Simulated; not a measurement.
# EuPd2Mg2, PBE +U: a self-consistent calculation at fixed positions

Program: an electronic-structure code (development build), plane waves with its own PAW datasets. The cell is a known structure type with other elements put in, at an estimated volume. It was generated, and needn't be a real material.

## Input

Lengths are in Å, energies in eV and positions fractional. Keys for the starting density, mixing and convergence are left out.

```yaml
crystal:
  lattice:
    - [4.33874041, 0.0, 0.0]
    - [-2.16937071, 3.75746213, 0.0]
    - [0.0, 0.0, 7.12560571]
  atoms:
    - { symbol: Eu, position: [0.0, 0.0, 0.0] }
    - { symbol: Pd, position: [0.6667, 0.3333, 0.24992] }
    - { symbol: Pd, position: [0.3333, 0.6667, 0.75008] }
    - { symbol: Mg, position: [0.6667, 0.3333, 0.6276] }
    - { symbol: Mg, position: [0.3333, 0.6667, 0.3724] }
kpoints:
  mp_grid: { grid: [5, 5, 3], shift: [0.0, 0.0, 0.5] }
magnetization:
  spin_polarized: true
scf:
  occupations: { method: fermi_dirac }
hamiltonian:
  pseudopotentials: { kind: paw }
  xc: pbe
  hubbard:
    projectors: all-electron-ortho-atomic
    sites:
      - { species: Eu, l: f, u_eff: 5.05 }
      - { species: Pd, l: d, u_eff: 3.76 }
basis:
  ecutwfc: 420
```

## Result

- Free energy: -26560.5873 eV per cell, -5312.1175 eV per atom (its zero depends on the PAW datasets)
- Energy extrapolated to zero smearing: -26560.5519 eV per cell
- Valence electrons: 73
- k-points at the start of the run: 24
- Spin: collinear
- Total spin moment of the cell: about 7.2 μB

Electrons near each atom are the smooth valence density's integral over a sphere (radii in Å: Eu 1.40, Pd 1.40, Mg 1.40). The spheres may overlap, only waves up to 11 Å⁻¹ are summed, and the values aren't ionic charges. The spin moments are the program's own, from other spheres that don't overlap.

| Atom | Electrons | Spin moment, μB |
|---|---|---|
| Eu 1 | 14.86 | 6.90 |
| Pd 2 | 17.41 | 0.00 |
| Pd 3 | 17.41 | 0.00 |
| Mg 4 | 9.03 | 0.01 |
| Mg 5 | 9.03 | 0.01 |

Long-wave Fourier components of the smooth valence density, as its integral over the cell times exp(-iG·r), in electrons:

| h k l | d, Å | Re | Im |
|---|---|---|---|
| 0 0 1 | 7.126 | 2.23 | 0.00 |
| 0 1 0 | 3.757 | -9.81 | 0.00 |
| 1 0 0 | 3.757 | -9.81 | 0.00 |
| 1 -1 0 | 3.757 | -9.83 | 0.00 |
| 0 0 2 | 3.563 | -15.8 | 0.00 |
| 0 1 1 | 3.324 | 3.06 | 0.00 |
| 0 1 -1 | 3.324 | 28.4 | 0.00 |
| 1 0 1 | 3.324 | 28.4 | 0.00 |
| 1 0 -1 | 3.324 | 3.06 | 0.00 |
| 1 -1 1 | 3.324 | 3.07 | 0.00 |
| 1 -1 -1 | 3.324 | 28.4 | 0.00 |
| 0 1 2 | 2.585 | 7.58 | 0.00 |
| 0 1 -2 | 2.585 | 30.3 | 0.00 |
| 1 0 2 | 2.585 | 30.3 | 0.00 |

This state isn't known to be the ground state.
